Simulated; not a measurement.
# Se4Na4K3, r2SCAN: a self-consistent calculation at fixed positions

Program: an electronic-structure code (development build), plane waves with its own PAW datasets. The cell is a crystal's, with a point defect. It was generated, and needn't be a real material.

## Input

Lengths are in Å, energies in eV and positions fractional. Keys for the starting density, mixing and convergence are left out.

```yaml
crystal:
  lattice:
    - [8.151451, -0.001236, 0.002362]
    - [-0.000739, 4.871965, 0.001335]
    - [0.002535, 0.002398, 8.749525]
  atoms:
    - { symbol: Se, position: [0.215387, 0.23094, 0.401882] }
    - { symbol: Se, position: [0.271834, 0.749545, 0.900917] }
    - { symbol: Se, position: [0.730836, 0.250617, 0.105772] }
    - { symbol: Se, position: [0.775686, 0.762787, 0.602079] }
    - { symbol: Na, position: [0.362993, 0.229677, 0.067474] }
    - { symbol: Na, position: [0.142725, 0.766198, 0.572936] }
    - { symbol: Na, position: [0.853674, 0.235493, 0.416886] }
    - { symbol: Na, position: [0.658711, 0.745011, 0.930702] }
    - { symbol: K, position: [0.483472, 0.244335, 0.681292] }
    - { symbol: K, position: [0.019836, 0.737835, 0.18565] }
    - { symbol: K, position: [0.970538, 0.255362, 0.807494] }
kpoints:
  mp_grid: { grid: [3, 4, 2], shift: [0.5, 0.0, 0.5] }
magnetization:
  spin_polarized: false
scf:
  occupations: { method: fermi_dirac }
  lower_state_search: "off"
hamiltonian:
  pseudopotentials: { kind: paw }
  xc: r2scan
basis:
  ecutwfc: 500
```

## Result

- Free energy: -32506.8082 eV per cell, -2955.1644 eV per atom (its zero depends on the PAW datasets)
- Energy extrapolated to zero smearing: -32506.6639 eV per cell
- Valence electrons: 127
- k-points at the start of the run: 12
- Spin: not polarised

Electrons near each atom are the smooth valence density's integral over a sphere (radii in Å: Se 1.40, Na 1.40, K 1.40). The spheres may overlap, only waves up to 11 Å⁻¹ are summed, and the values aren't ionic charges.

| Atom | Electrons |
|---|---|
| Se 1 | 14.96 |
| Se 2 | 15.01 |
| Se 3 | 14.98 |
| Se 4 | 14.98 |
| Na 5 | 8.23 |
| Na 6 | 8.27 |
| Na 7 | 8.25 |
| Na 8 | 8.24 |
| K 9 | 7.83 |
| K 10 | 7.83 |
| K 11 | 7.83 |

Long-wave Fourier components of the smooth valence density, as its integral over the cell times exp(-iG·r), in electrons:

| h k l | d, Å | Re | Im |
|---|---|---|---|
| 0 0 1 | 8.749 | 2.85 | 6.90 |
| 1 0 0 | 8.151 | 9.98 | 0.64 |
| 1 0 1 | 5.966 | -16.7 | -6.13 |
| 1 0 -1 | 5.963 | -16.1 | 7.82 |
| 0 1 0 | 4.872 | 4.40 | -6.68 |
| 0 0 2 | 4.375 | 20.2 | -5.20 |
| 0 1 1 | 4.258 | -29.9 | 2.92 |
| 0 1 -1 | 4.256 | 23.5 | 3.51 |
| 1 -1 0 | 4.183 | -1.56 | -7.74 |
| 1 1 0 | 4.181 | 1.56 | 4.80 |
| 2 0 0 | 4.076 | -38.8 | 1.57 |
| 1 0 2 | 3.856 | 22.9 | 3.59 |
| 1 0 -2 | 3.854 | -32.5 | -7.06 |
| 1 1 1 | 3.774 | 21.5 | -3.18 |

This state isn't known to be the ground state.
